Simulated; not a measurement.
# Zr4Au2F, r2SCAN: a self-consistent calculation at fixed positions

Program: an electronic-structure code (development build), plane waves with its own PAW datasets. The cell is a crystal's, with a point defect. It was generated, and needn't be a real material.

## Input

Lengths are in Å, energies in eV and positions fractional. Keys for the starting density, mixing and convergence are left out.

```yaml
crystal:
  lattice:
    - [-1.760817, 1.679552, 5.767517]
    - [3.292257, 0.015888, -0.068279]
    - [0.031777, 6.412702, 0.093896]
  atoms:
    - { symbol: Zr, position: [0.653705, 0.311751, 0.344925] }
    - { symbol: Zr, position: [0.681478, 0.318304, 0.826169] }
    - { symbol: Zr, position: [0.309864, 0.649871, 0.184548] }
    - { symbol: Zr, position: [0.33768, 0.651097, 0.668349] }
    - { symbol: Au, position: [0.997185, 0.994439, 0.992983] }
    - { symbol: Au, position: [0.003795, 0.978131, 0.503322] }
    - { symbol: F, position: [0.043676, 0.059971, 0.211844] }
kpoints:
  mp_grid: { grid: [3, 6, 3], shift: [0.5, 0.5, 0.5] }
magnetization:
  spin_polarized: false
scf:
  occupations: { method: fermi_dirac }
  lower_state_search: "off"
hamiltonian:
  pseudopotentials: { kind: paw }
  xc: r2scan
basis:
  ecutwfc: 500
```

## Result

- Free energy: -43906.8104 eV per cell, -6272.4015 eV per atom (its zero depends on the PAW datasets)
- Energy extrapolated to zero smearing: -43906.7523 eV per cell
- Valence electrons: 93
- k-points at the start of the run: 27
- Spin: not polarised

Electrons near each atom are the smooth valence density's integral over a sphere (radii in Å: Zr 1.40, Au 1.40, F 0.96). The spheres may overlap, only waves up to 11 Å⁻¹ are summed, and the values aren't ionic charges.

| Atom | Electrons |
|---|---|
| Zr 1 | 10.20 |
| Zr 2 | 10.07 |
| Zr 3 | 10.25 |
| Zr 4 | 10.16 |
| Au 5 | 19.76 |
| Au 6 | 18.50 |
| F 7 | 7.68 |

Long-wave Fourier components of the smooth valence density, as its integral over the cell times exp(-iG·r), in electrons:

| h k l | d, Å | Re | Im |
|---|---|---|---|
| 0 0 1 | 6.124 | -0.45 | -4.92 |
| 1 0 0 | 5.704 | 20.7 | -2.31 |
| 1 0 1 | 4.975 | -0.28 | -4.53 |
| 1 0 -1 | 3.667 | 6.21 | 4.68 |
| 1 -1 0 | 3.197 | 16.5 | -0.58 |
| 0 1 0 | 3.126 | 17.0 | -1.16 |
| 1 0 2 | 3.110 | 7.12 | 0.05 |
| 0 0 2 | 3.062 | 6.38 | -0.92 |
| 2 0 1 | 2.941 | -4.12 | -3.14 |
| 1 -1 1 | 2.909 | 1.51 | -2.22 |
| 0 1 1 | 2.907 | 0.06 | -5.44 |
| 2 0 0 | 2.852 | 14.8 | -3.45 |
| 1 -1 -1 | 2.765 | 0.92 | 5.73 |
| 0 1 -1 | 2.676 | 2.98 | 2.46 |

This state isn't known to be the ground state.
